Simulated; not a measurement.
# Ca6Si2B2, r2SCAN: a self-consistent calculation at fixed positions

Program: an electronic-structure code (development build), plane waves with its own PAW datasets. The cell is a known structure type with other elements put in, at an estimated volume. It was generated, and needn't be a real material.

## Input

Lengths are in Å, energies in eV and positions fractional. Keys for the starting density, mixing and convergence are left out.

```yaml
crystal:
  lattice:
    - [0.0, 6.578716, 0.0]
    - [6.578716, 0.0, 0.0]
    - [3.289358, 3.289358, -4.651936]
  atoms:
    - { symbol: Ca, position: [0.25, 0.2318, 0.5] }
    - { symbol: Ca, position: [0.75, 0.7682, 0.5] }
    - { symbol: Ca, position: [0.26433, 0.26433, 0.97134] }
    - { symbol: Ca, position: [0.23567, 0.73567, 0.02866] }
    - { symbol: Ca, position: [0.73567, 0.73567, 0.02866] }
    - { symbol: Ca, position: [0.76433, 0.26433, 0.97134] }
    - { symbol: Si, position: [0.25, 0.7613, 0.5] }
    - { symbol: Si, position: [0.75, 0.2387, 0.5] }
    - { symbol: B, position: [0.0, 0.0, 0.0] }
    - { symbol: B, position: [0.5, 0.5, 0.0] }
kpoints:
  mp_grid: { grid: [4, 4, 4], shift: [0.0, 0.0, 0.0] }
magnetization:
  spin_polarized: false
scf:
  occupations: { method: fermi_dirac }
  lower_state_search: "off"
hamiltonian:
  pseudopotentials: { kind: paw }
  xc: r2scan
basis:
  ecutwfc: 500
```

## Result

- Free energy: -12516.3684 eV per cell, -1251.6368 eV per atom (its zero depends on the PAW datasets)
- Energy extrapolated to zero smearing: -12516.1683 eV per cell
- Valence electrons: 74
- k-points at the start of the run: 18
- Spin: not polarised

Electrons near each atom are the smooth valence density's integral over a sphere (radii in Å: Ca 1.40, Si 1.40, B 1.15). The spheres may overlap, only waves up to 11 Å⁻¹ are summed, and the values aren't ionic charges.

| Atom | Electrons |
|---|---|
| Ca 1 | 8.75 |
| Ca 2 | 8.75 |
| Ca 3 | 8.74 |
| Ca 4 | 8.74 |
| Ca 5 | 8.74 |
| Ca 6 | 8.74 |
| Si 7 | 3.10 |
| Si 8 | 3.10 |
| B 9 | 2.89 |
| B 10 | 2.89 |

Long-wave Fourier components of the smooth valence density, as its integral over the cell times exp(-iG·r), in electrons:

| h k l | d, Å | Re | Im |
|---|---|---|---|
| 0 1 0 | 5.372 | -0.63 | 0.00 |
| 0 1 1 | 5.372 | 0.63 | 0.00 |
| 0 0 1 | 4.652 | 14.2 | 0.00 |
| 1 1 1 | 4.652 | 14.7 | 0.00 |
| 1 -1 0 | 4.652 | 14.7 | 0.00 |
| 1 1 0 | 3.289 | -5.69 | 0.00 |
| 1 1 2 | 3.289 | -5.69 | 0.00 |
| 1 -1 1 | 3.289 | -5.69 | 0.00 |
| 1 -1 -1 | 3.289 | -5.69 | 0.00 |
| 0 2 1 | 3.289 | -6.13 | 0.00 |
| 2 0 1 | 3.289 | -5.77 | 0.00 |
| 0 1 2 | 2.805 | 7.00 | 0.00 |
| 0 1 -1 | 2.805 | -7.00 | 0.00 |
| 1 2 1 | 2.805 | 2.17 | 0.00 |

This state isn't known to be the ground state.
